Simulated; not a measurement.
# BaF6Cr, PBE with spin-orbit coupling: a self-consistent calculation at fixed positions

Program: an electronic-structure code (development build), plane waves with its own PAW datasets. The cell is strained, with displaced atoms. It was generated, and needn't be a real material.

## Input

Lengths are in Å, energies in eV and positions fractional. Keys for the starting density, mixing and convergence are left out.

```yaml
crystal:
  lattice:
    - [3.665078, 2.119935, 2.379377]
    - [-3.657683, 2.117423, 2.370222]
    - [0.001521, -4.248298, 2.384527]
  atoms:
    - { symbol: Ba, position: [0.461691, 0.528592, 0.456616] }
    - { symbol: F, position: [0.24884, 0.842169, 0.226924] }
    - { symbol: F, position: [0.271212, 0.259707, 0.909149] }
    - { symbol: F, position: [0.933129, 0.26437, 0.262283] }
    - { symbol: F, position: [0.776769, 0.10337, 0.737106] }
    - { symbol: F, position: [0.114155, 0.781347, 0.791612] }
    - { symbol: F, position: [0.677746, 0.657007, 0.105413] }
    - { symbol: Cr, position: [0.991573, 0.998664, 0.018048], spin: 3, spin_axis: [-0.43639, 0.82377, -0.3619] }
kpoints:
  mp_grid: { grid: [4, 4, 4], shift: [0.0, 0.0, 0.0] }
magnetization:
  noncollinear: true
  spin_orbit: true
scf:
  occupations: { method: cold, width: 0.0715 }
hamiltonian:
  pseudopotentials: { kind: paw_fr }
  xc: pbe
basis:
  ecutwfc: 420
```

## Result

- Free energy: -14187.6843 eV per cell, -1773.4605 eV per atom (its zero depends on the PAW datasets)
- Energy extrapolated to zero smearing: -14187.6843 eV per cell
- Valence electrons: 66
- k-points at the start of the run: 64
- Spin: spinor wavefunctions
- Total spin moment of the cell: about (1.3, 0.8, -1.2) μB

Electrons near each atom are the smooth valence density's integral over a sphere (radii in Å: Ba 1.40, F 0.96, Cr 1.40). The spheres may overlap, only waves up to 11 Å⁻¹ are summed, and the values aren't ionic charges. The spin moments are the program's own, under a smooth weight round each atom that overlaps its neighbours', so an atom can show some of a neighbour's spin and they needn't add up to the total.

| Atom | Electrons | Spin moment (x, y, z), μB |
|---|---|---|
| Ba 1 | 7.45 | 0.00, 0.00, 0.00 |
| F 2 | 6.78 | 0.10, 0.06, -0.09 |
| F 3 | 6.70 | 0.08, 0.05, -0.08 |
| F 4 | 6.77 | 0.14, 0.09, -0.13 |
| F 5 | 6.72 | 0.11, 0.07, -0.10 |
| F 6 | 6.82 | 0.17, 0.11, -0.16 |
| F 7 | 6.71 | 0.02, 0.01, -0.02 |
| Cr 8 | 15.88 | 1.14, 0.73, -1.06 |

Long-wave Fourier components of the smooth valence density, as its integral over the cell times exp(-iG·r), in electrons:

| h k l | d, Å | Re | Im |
|---|---|---|---|
| 0 0 1 | 4.758 | 17.4 | -3.55 |
| 1 0 0 | 4.745 | 13.4 | -3.16 |
| 0 1 0 | 4.733 | 10.6 | 1.53 |
| 1 0 -1 | 3.673 | 11.7 | -2.81 |
| 0 1 -1 | 3.671 | 8.47 | -3.96 |
| 1 -1 0 | 3.661 | 12.8 | 3.17 |
| 1 0 1 | 3.114 | 11.5 | -0.81 |
| 0 1 1 | 3.109 | 13.7 | 5.80 |
| 1 1 0 | 3.108 | 19.6 | -4.05 |
| 1 1 -1 | 2.904 | 18.4 | -0.71 |
| 1 -1 1 | 2.903 | 15.5 | -4.36 |
| 1 -1 -1 | 2.900 | 12.1 | -3.94 |
| 0 0 2 | 2.379 | -5.47 | -0.05 |
| 1 1 1 | 2.378 | -14.8 | -2.49 |

This state isn't known to be the ground state.
